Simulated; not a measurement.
# K4Zr2, a composed functional: a self-consistent calculation at fixed positions

Program: an electronic-structure code (development build), plane waves with its own PAW datasets. The cell is a known structure type with other elements put in, at an estimated volume, with no exact symmetry. It was generated, and needn't be a real material.

## Input

Lengths are in Å, energies in eV and positions fractional. Keys for the starting density, mixing and convergence are left out.

```yaml
crystal:
  lattice:
    - [3.37394928, 5.85868183, -0.07433911]
    - [3.39418328, -5.87037523, 0.11323169]
    - [-0.04101347, 0.11431566, -7.0845129]
  atoms:
    - { symbol: K, position: [0.646933, 0.345749, 0.761225] }
    - { symbol: K, position: [0.347662, 0.662428, 0.249404] }
    - { symbol: Zr, position: [0.355843, 0.693413, 0.76238] }
    - { symbol: Zr, position: [0.672118, 0.3558, 0.243102] }
    - { symbol: K, position: [0.002633, 0.002074, 0.982257] }
    - { symbol: K, position: [0.989263, 0.017672, 0.489121] }
kpoints:
  mp_grid: { grid: [2, 2, 2], shift: [0, 0, 0] }
magnetization:
  spin_polarized: false
scf:
  occupations: { method: fermi_dirac }
hamiltonian:
  pseudopotentials: { kind: paw }
  xc:
    exchange: pbe
    correlation: pbe
    exx: { coeff: 0.291, omega: 0.175 }
basis:
  ecutwfc: 420
```

## Result

The hybrid ran on the mesh above. Its free energy and density were then corrected to a 3×3×3 mesh, by adding the change that a PBE run showed between the two meshes.

- Free energy: -14518.2643 eV per cell, -2419.7107 eV per atom (its zero depends on the PAW datasets)
- Valence electrons: 60
- k-points at the start of the run: 8
- Spin: not polarised

Electrons near each atom are the smooth valence density's integral over a sphere (radii in Å: K 1.40, Zr 1.40). The spheres may overlap, only waves up to 11 Å⁻¹ are summed, and the values aren't ionic charges.

| Atom | Electrons |
|---|---|
| K 1 | 7.86 |
| K 2 | 7.85 |
| Zr 3 | 9.72 |
| Zr 4 | 9.72 |
| K 5 | 7.83 |
| K 6 | 7.83 |

Long-wave Fourier components of the smooth valence density, as its integral over the cell times exp(-iG·r), in electrons:

| h k l | d, Å | Re | Im |
|---|---|---|---|
| 0 0 1 | 7.081 | 1.82 | 0.29 |
| 0 1 0 | 5.869 | -2.70 | 0.76 |
| 1 -1 0 | 5.862 | 0.40 | 0.46 |
| 1 0 0 | 5.853 | -4.51 | 1.16 |
| 1 -1 1 | 4.589 | -2.89 | -1.55 |
| 0 1 -1 | 4.578 | 2.59 | -1.66 |
| 1 0 1 | 4.525 | 2.31 | -1.49 |
| 1 0 -1 | 4.498 | -4.04 | 0.71 |
| 0 1 1 | 4.462 | -3.94 | 2.83 |
| 1 -1 -1 | 4.446 | 1.65 | -1.23 |
| 0 0 2 | 3.541 | -13.1 | 3.22 |
| 1 -2 0 | 3.389 | 34.3 | 5.25 |
| 1 1 0 | 3.384 | 34.7 | -3.65 |
| 2 -1 0 | 3.380 | 34.5 | 1.58 |

This state isn't known to be the ground state.
